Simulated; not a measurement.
# Br8P2, PBE: a self-consistent calculation at fixed positions

Program: an electronic-structure code (development build), plane waves with its own PAW datasets. The cell is a known structure type with other elements put in, at an estimated volume. It was generated, and needn't be a real material.

## Input

Lengths are in Å, energies in eV and positions fractional. Keys for the starting density, mixing and convergence are left out.

```yaml
crystal:
  lattice:
    - [0.0, 7.33526, 0.0]
    - [4.216146, -3.66763, 4.755631]
    - [4.534992, 3.66763, -4.755631]
  atoms:
    - { symbol: Br, position: [0.66734, 0.19182, 0.85714] }
    - { symbol: Br, position: [0.33266, 0.80818, 0.14286] }
    - { symbol: Br, position: [0.26673, 0.7441, 0.69806] }
    - { symbol: Br, position: [0.22069, 0.2559, 0.30194] }
    - { symbol: Br, position: [0.73327, 0.2559, 0.30194] }
    - { symbol: Br, position: [0.77931, 0.7441, 0.69806] }
    - { symbol: Br, position: [0.2132, 0.24133, 0.81493] }
    - { symbol: Br, position: [0.7868, 0.75867, 0.18507] }
    - { symbol: P, position: [0.22198, 0.0, 0.0] }
    - { symbol: P, position: [0.77802, 0.0, 0.0] }
kpoints:
  mp_grid: { grid: [3, 3, 3], shift: [0.0, 0.5, 0.5] }
magnetization:
  spin_polarized: false
scf:
  occupations: { method: methfessel_paxton, width: 0.0113 }
  lower_state_search: "off"
hamiltonian:
  pseudopotentials: { kind: paw }
  xc: pbe
basis:
  ecutwfc: 420
```

## Result

- Free energy: -23777.0344 eV per cell, -2377.7034 eV per atom (its zero depends on the PAW datasets)
- Energy extrapolated to zero smearing: -23777.0344 eV per cell
- Valence electrons: 66
- k-points at the start of the run: 10
- Spin: not polarised

Electrons near each atom are the smooth valence density's integral over a sphere (radii in Å: Br 1.40, P 1.39). The spheres may overlap, only waves up to 11 Å⁻¹ are summed, and the values aren't ionic charges.

| Atom | Electrons |
|---|---|
| Br 1 | 5.99 |
| Br 2 | 5.99 |
| Br 3 | 5.97 |
| Br 4 | 5.97 |
| Br 5 | 5.97 |
| Br 6 | 5.97 |
| Br 7 | 5.95 |
| Br 8 | 5.95 |
| P 9 | 4.19 |
| P 10 | 4.19 |

Long-wave Fourier components of the smooth valence density, as its integral over the cell times exp(-iG·r), in electrons:

| h k l | d, Å | Re | Im |
|---|---|---|---|
| 0 0 1 | 6.548 | 12.0 | 0.00 |
| 0 1 0 | 6.333 | 11.4 | 0.00 |
| 1 0 0 | 5.809 | -0.79 | 0.00 |
| 1 -1 1 | 5.809 | -0.79 | 0.00 |
| 1 0 1 | 5.620 | 0.92 | 0.00 |
| 1 -1 0 | 5.620 | 0.92 | 0.00 |
| 0 1 -1 | 4.756 | 11.2 | 0.00 |
| 0 1 1 | 4.373 | 5.12 | 0.00 |
| 1 -1 2 | 3.670 | -2.80 | 0.00 |
| 1 0 -1 | 3.670 | -2.80 | 0.00 |
| 2 -1 1 | 3.668 | -4.09 | 0.00 |
| 1 1 0 | 3.592 | -1.67 | 0.00 |
| 1 -2 1 | 3.592 | -1.67 | 0.00 |
| 1 0 2 | 3.529 | -1.04 | 0.00 |

This state isn't known to be the ground state.
